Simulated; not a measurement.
# Cu2Ag2Se2, a composed functional: a self-consistent calculation at fixed positions

Program: an electronic-structure code (development build), plane waves with its own PAW datasets. The cell is strained, with displaced atoms. It was generated, and needn't be a real material.

## Input

Lengths are in Å, energies in eV and positions fractional. Keys for the starting density, mixing and convergence are left out.

```yaml
crystal:
  lattice:
    - [4.115086, 0.013685, 0.019836]
    - [0.013568, 4.079325, -0.002027]
    - [0.03049, -0.003143, 6.304851]
  atoms:
    - { symbol: Cu, position: [0.218821, 0.738857, 0.092079], spin: 1.0 }
    - { symbol: Cu, position: [0.745966, 0.25795, 0.894531], spin: 1.0 }
    - { symbol: Ag, position: [0.247033, 0.239216, 0.446577] }
    - { symbol: Ag, position: [0.763306, 0.7301, 0.557016] }
    - { symbol: Se, position: [0.260668, 0.251956, 0.884286] }
    - { symbol: Se, position: [0.748328, 0.749796, 0.130884] }
kpoints:
  mp_grid: { grid: [3, 3, 2], shift: [0, 0, 0] }
magnetization:
  spin_polarized: true
scf:
  occupations: { method: fermi_dirac }
hamiltonian:
  pseudopotentials: { kind: paw }
  xc: { preset: r2scan0, exx: 0.142 }
basis:
  ecutwfc: 500
```

## Result

The hybrid ran on the mesh above. Its free energy and density were then corrected to a 5×5×3 mesh, by adding the change that an r2SCAN run showed between the two meshes.

- Free energy: -39419.2129 eV per cell, -6569.8688 eV per atom (its zero depends on the PAW datasets)
- Valence electrons: 108
- k-points at the start of the run: 10
- Spin: collinear
- Total spin moment of the cell: about -0.1 μB

Electrons near each atom are the smooth valence density's integral over a sphere (radii in Å: Cu 1.40, Ag 1.40, Se 1.40). The spheres may overlap, only waves up to 11 Å⁻¹ are summed, and the values aren't ionic charges. The spin moments are the program's own, from other spheres that don't overlap.

| Atom | Electrons | Spin moment, μB |
|---|---|---|
| Cu 1 | 19.48 | -0.02 |
| Cu 2 | 19.39 | -0.01 |
| Ag 3 | 17.88 | 0.00 |
| Ag 4 | 17.93 | 0.00 |
| Se 5 | 15.79 | -0.01 |
| Se 6 | 15.77 | -0.01 |

Long-wave Fourier components of the smooth valence density, as the integral over the cell of the density times exp(-iG·r), in electrons:

| h k l | d, Å | Re | Im |
|---|---|---|---|
| 0 0 1 | 6.305 | 17.3 | 0.58 |
| 1 0 0 | 4.115 | 3.32 | 0.29 |
| 0 1 0 | 4.079 | -2.99 | -0.10 |
| 1 0 1 | 3.461 | -10.4 | -3.17 |
| 1 0 -1 | 3.431 | 10.7 | 0.88 |
| 0 1 -1 | 3.426 | -26.0 | 1.02 |
| 0 1 1 | 3.423 | 24.2 | -0.74 |
| 0 0 2 | 3.152 | 30.1 | 0.29 |
| 1 1 0 | 2.907 | -17.7 | 2.60 |
| 1 -1 0 | 2.887 | 17.0 | -6.55 |
| 1 1 1 | 2.646 | 30.6 | 6.33 |
| 1 1 -1 | 2.634 | 27.7 | 3.02 |
| 1 -1 1 | 2.633 | -28.4 | -1.38 |
| 1 -1 -1 | 2.618 | -29.8 | 1.61 |

This state isn't known to be the ground state. The atoms' spin moments are those before the correction to the finer mesh.
